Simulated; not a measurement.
# Ru4Ag4Tl4, r2SCAN +U: a self-consistent calculation at fixed positions

Program: an electronic-structure code (development build), plane waves with its own PAW datasets. The cell is a known structure type with other elements put in, then strained and with its atoms displaced. It was generated, and needn't be a real material.

## Input

Lengths are in Å, energies in eV and positions fractional. Keys for the starting density, mixing and convergence are left out.

```yaml
crystal:
  lattice:
    - [7.259244, 0.025776, 0.1391]
    - [0.01599, 4.470891, -0.06862]
    - [0.161696, -0.128583, 8.283131]
  atoms:
    - { symbol: Ru, position: [0.318177, 0.242067, 0.107037] }
    - { symbol: Ru, position: [0.17261, 0.761843, 0.602745] }
    - { symbol: Ru, position: [0.816167, 0.253856, 0.388693] }
    - { symbol: Ru, position: [0.688111, 0.737477, 0.88246] }
    - { symbol: Ag, position: [0.663606, 0.227794, 0.093078] }
    - { symbol: Ag, position: [0.828657, 0.752088, 0.575365] }
    - { symbol: Ag, position: [0.160705, 0.266512, 0.417163] }
    - { symbol: Ag, position: [0.337252, 0.746509, 0.919177] }
    - { symbol: Tl, position: [0.501991, 0.228942, 0.674101] }
    - { symbol: Tl, position: [0.988713, 0.771707, 0.178442] }
    - { symbol: Tl, position: [0.994938, 0.247957, 0.828306] }
    - { symbol: Tl, position: [0.493996, 0.756152, 0.325293] }
kpoints:
  mp_grid: { grid: [3, 4, 2], shift: [0.5, 0.0, 0.5] }
magnetization:
  spin_polarized: false
scf:
  occupations: { method: cold, width: 0.0189 }
  lower_state_search: "off"
hamiltonian:
  pseudopotentials: { kind: paw }
  xc: r2scan
  hubbard:
    projectors: all-electron-ortho-atomic
    sites: [{ species: Ru, l: d, u_eff: 2.98 }]
basis:
  ecutwfc: 500
```

## Result

- Free energy: -99790.5259 eV per cell, -8315.8772 eV per atom (its zero depends on the PAW datasets)
- Energy extrapolated to zero smearing: -99790.5261 eV per cell
- Valence electrons: 192
- k-points at the start of the run: 12
- Spin: not polarised

Electrons near each atom are the smooth valence density's integral over a sphere (radii in Å: Ru 1.40, Ag 1.40, Tl 1.40). The spheres may overlap, only waves up to 11 Å⁻¹ are summed, and the values aren't ionic charges.

| Atom | Electrons |
|---|---|
| Ru 1 | 14.92 |
| Ru 2 | 14.90 |
| Ru 3 | 14.96 |
| Ru 4 | 14.89 |
| Ag 5 | 18.15 |
| Ag 6 | 18.17 |
| Ag 7 | 18.15 |
| Ag 8 | 18.12 |
| Tl 9 | 11.18 |
| Tl 10 | 11.19 |
| Tl 11 | 11.18 |
| Tl 12 | 11.18 |

Eigenvalues of the Hubbard occupation matrices (for one spin):

- Ru 1 4d: 0.26 0.81 0.87 0.91 0.93
- Ru 2 4d: 0.27 0.81 0.85 0.92 0.93
- Ru 3 4d: 0.32 0.80 0.86 0.91 0.92
- Ru 4 4d: 0.25 0.80 0.88 0.91 0.93

Long-wave Fourier components of the smooth valence density, as its integral over the cell times exp(-iG·r), in electrons:

| h k l | d, Å | Re | Im |
|---|---|---|---|
| 0 0 1 | 8.275 | -1.61 | -2.04 |
| 1 0 0 | 7.255 | 0.55 | 2.21 |
| 1 0 1 | 5.564 | -27.9 | -1.14 |
| 1 0 -1 | 5.353 | -27.8 | -0.93 |
| 0 1 0 | 4.469 | 3.73 | 0.15 |
| 0 0 2 | 4.138 | 18.4 | 0.68 |
| 0 1 -1 | 3.985 | 30.2 | 0.03 |
| 0 1 1 | 3.882 | -26.4 | -1.90 |
| 1 1 0 | 3.819 | -1.93 | 1.19 |
| 1 -1 0 | 3.792 | -0.81 | 1.09 |
| 1 0 2 | 3.656 | 4.23 | -1.42 |
| 2 0 0 | 3.627 | -23.6 | 0.87 |
| 1 0 -2 | 3.536 | -1.03 | -4.78 |
| 1 -1 1 | 3.510 | -8.09 | 2.04 |

This state isn't known to be the ground state.
